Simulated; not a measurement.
# Tm2Cs2Se6Zn2, PBE: a self-consistent calculation at fixed positions

Program: an electronic-structure code (development build), plane waves with its own PAW datasets. The cell is a slab in vacuum. It was generated, and needn't be a real material.

## Input

Lengths are in Å, energies in eV and positions fractional. Keys for the starting density, mixing and convergence are left out.

```yaml
crystal:
  lattice:
    - [4.220639, 0.0, 0.0]
    - [2.265811, 8.457585, 0.0]
    - [0.0, 0.0, 19.375868]
  atoms:
    - { symbol: Tm, position: [0.020108, 0.010179, 0.356706] }
    - { symbol: Tm, position: [0.973728, 0.007832, 0.078145] }
    - { symbol: Cs, position: [0.710759, 0.52219, 0.216802] }
    - { symbol: Cs, position: [0.191593, 0.470329, 0.494675] }
    - { symbol: Se, position: [0.410135, 0.208521, 0.337471] }
    - { symbol: Se, position: [0.613646, 0.759623, 0.056083] }
    - { symbol: Se, position: [0.607931, 0.763521, 0.37805] }
    - { symbol: Se, position: [0.437625, 0.232661, 0.111907] }
    - { symbol: Se, position: [0.077497, 0.893073, 0.235822] }
    - { symbol: Se, position: [0.919204, 0.104554, 0.49625] }
    - { symbol: Zn, position: [0.46836, 0.07592, 0.226537] }
    - { symbol: Zn, position: [0.50394, 0.902899, 0.511525] }
kpoints:
  mp_grid: { grid: [5, 2, 1], shift: [0.0, 0.0, 0.0] }
magnetization:
  spin_polarized: false
scf:
  occupations: { method: fermi_dirac }
  lower_state_search: "off"
hamiltonian:
  pseudopotentials: { kind: paw }
  xc: pbe
basis:
  ecutwfc: 420
```

## Result

- Free energy: -76627.9722 eV per cell, -6385.6644 eV per atom (its zero depends on the PAW datasets)
- Energy extrapolated to zero smearing: -76627.5166 eV per cell
- Valence electrons: 184
- k-points at the start of the run: 6
- Spin: not polarised

Electrons near each atom are the smooth valence density's integral over a sphere (radii in Å: Tm 1.40, Cs 1.40, Se 1.40, Zn 1.40). The spheres may overlap, only waves up to 11 Å⁻¹ are summed, and the values aren't ionic charges.

| Atom | Electrons |
|---|---|
| Tm 1 | 20.97 |
| Tm 2 | 20.75 |
| Cs 3 | 6.69 |
| Cs 4 | 6.68 |
| Se 5 | 15.13 |
| Se 6 | 14.82 |
| Se 7 | 14.89 |
| Se 8 | 15.02 |
| Se 9 | 15.12 |
| Se 10 | 14.92 |
| Zn 11 | 11.20 |
| Zn 12 | 10.84 |

Long-wave Fourier components of the smooth valence density, as its integral over the cell times exp(-iG·r), in electrons:

| h k l | d, Å | Re | Im |
|---|---|---|---|
| 0 0 1 | 19.376 | -18.2 | -105 |
| 0 0 2 | 9.688 | 16.3 | -2.47 |
| 0 1 0 | 8.458 | 79.1 | -0.73 |
| 0 1 1 | 7.751 | -11.9 | -42.0 |
| 0 1 -1 | 7.751 | -4.93 | 50.0 |
| 0 0 3 | 6.459 | 0.26 | -36.9 |
| 0 1 2 | 6.371 | 0.72 | 8.47 |
| 0 1 -2 | 6.371 | 9.92 | 4.60 |
| 0 1 3 | 5.133 | 8.01 | -3.63 |
| 0 1 -3 | 5.133 | 5.10 | 26.8 |
| 0 0 4 | 4.844 | -3.27 | -40.6 |
| 0 2 0 | 4.229 | 11.1 | -7.97 |
| 0 1 4 | 4.203 | -3.85 | -15.1 |
| 0 1 -4 | 4.203 | 1.14 | 37.4 |

This state isn't known to be the ground state.
